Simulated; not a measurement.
# Pd10In6, a composed functional: a self-consistent calculation at fixed positions

Program: an electronic-structure code (development build), plane waves with its own PAW datasets. The cell is strained, with displaced atoms. It was generated, and needn't be a real material.

## Input

Lengths are in Å, energies in eV and positions fractional. Keys for the starting density, mixing and convergence are left out.

```yaml
crystal:
  lattice:
    - [10.94141, -0.177283, -6.0e-06]
    - [-0.090089, 5.746965, -0.055467]
    - [-2.0e-06, -0.041986, 4.22025]
  atoms:
    - { symbol: Pd, position: [0.250249, 0.066964, 0.004428] }
    - { symbol: Pd, position: [0.768844, 0.903288, 0.021086] }
    - { symbol: Pd, position: [0.72595, 0.421091, 0.967564] }
    - { symbol: Pd, position: [0.276368, 0.619506, 0.961127] }
    - { symbol: In, position: [0.168256, 0.348171, 0.516607] }
    - { symbol: In, position: [0.848762, 0.66064, 0.515653] }
    - { symbol: In, position: [0.658735, 0.167626, 0.536169] }
    - { symbol: In, position: [0.349984, 0.833502, 0.473567] }
    - { symbol: Pd, position: [0.996067, 0.479692, 0.027826] }
    - { symbol: Pd, position: [0.487416, 0.98479, 0.000406] }
    - { symbol: Pd, position: [0.386618, 0.311226, 0.469677] }
    - { symbol: Pd, position: [0.620677, 0.659772, 0.453628] }
    - { symbol: Pd, position: [0.872221, 0.196771, 0.492502] }
    - { symbol: Pd, position: [0.111364, 0.83134, 0.483015] }
    - { symbol: In, position: [0.989015, 0.027239, 0.987451] }
    - { symbol: In, position: [0.498073, 0.482581, 0.9978] }
kpoints:
  mp_grid: { grid: [2, 3, 4], shift: [0.5, 0.0, 0.5] }
magnetization:
  spin_polarized: false
scf:
  occupations: { method: cold, width: 0.0117 }
  lower_state_search: "off"
hamiltonian:
  pseudopotentials: { kind: paw }
  xc: { exchange: r2scan, correlation: pbesol }
basis:
  ecutwfc: 500
```

## Result

- Free energy: -103671.5669 eV per cell, -6479.4729 eV per atom (its zero depends on the PAW datasets)
- Energy extrapolated to zero smearing: -103671.5670 eV per cell
- Valence electrons: 258
- k-points at the start of the run: 12
- Spin: not polarised

Electrons near each atom are the smooth valence density's integral over a sphere (radii in Å: Pd 1.40, In 1.40). The spheres may overlap, only waves up to 11 Å⁻¹ are summed, and the values aren't ionic charges.

| Atom | Electrons |
|---|---|
| Pd 1 | 17.47 |
| Pd 2 | 17.48 |
| Pd 3 | 17.60 |
| Pd 4 | 17.55 |
| In 5 | 11.62 |
| In 6 | 11.68 |
| In 7 | 11.78 |
| In 8 | 11.77 |
| Pd 9 | 17.30 |
| Pd 10 | 17.36 |
| Pd 11 | 17.56 |
| Pd 12 | 17.50 |
| Pd 13 | 17.58 |
| Pd 14 | 17.36 |
| In 15 | 11.71 |
| In 16 | 11.82 |

Long-wave Fourier components of the smooth valence density, as its integral over the cell times exp(-iG·r), in electrons:

| h k l | d, Å | Re | Im |
|---|---|---|---|
| 1 0 0 | 10.937 | -4.54 | 1.24 |
| 0 1 0 | 5.744 | -0.85 | 0.14 |
| 2 0 0 | 5.469 | -19.7 | 10.6 |
| 1 -1 0 | 5.153 | -0.96 | -5.29 |
| 1 1 0 | 5.020 | 7.07 | -8.32 |
| 0 0 1 | 4.220 | 10.0 | -4.09 |
| 2 -1 0 | 4.025 | -16.1 | 10.2 |
| 1 0 -1 | 3.937 | -2.38 | -2.37 |
| 1 0 1 | 3.936 | -3.11 | -0.21 |
| 2 1 0 | 3.899 | 12.2 | 1.67 |
| 3 0 0 | 3.646 | 6.81 | -2.44 |
| 0 1 -1 | 3.433 | 0.00 | 6.06 |
| 0 1 1 | 3.369 | 8.17 | 1.51 |
| 2 0 -1 | 3.341 | 0.51 | 12.3 |

This state isn't known to be the ground state.
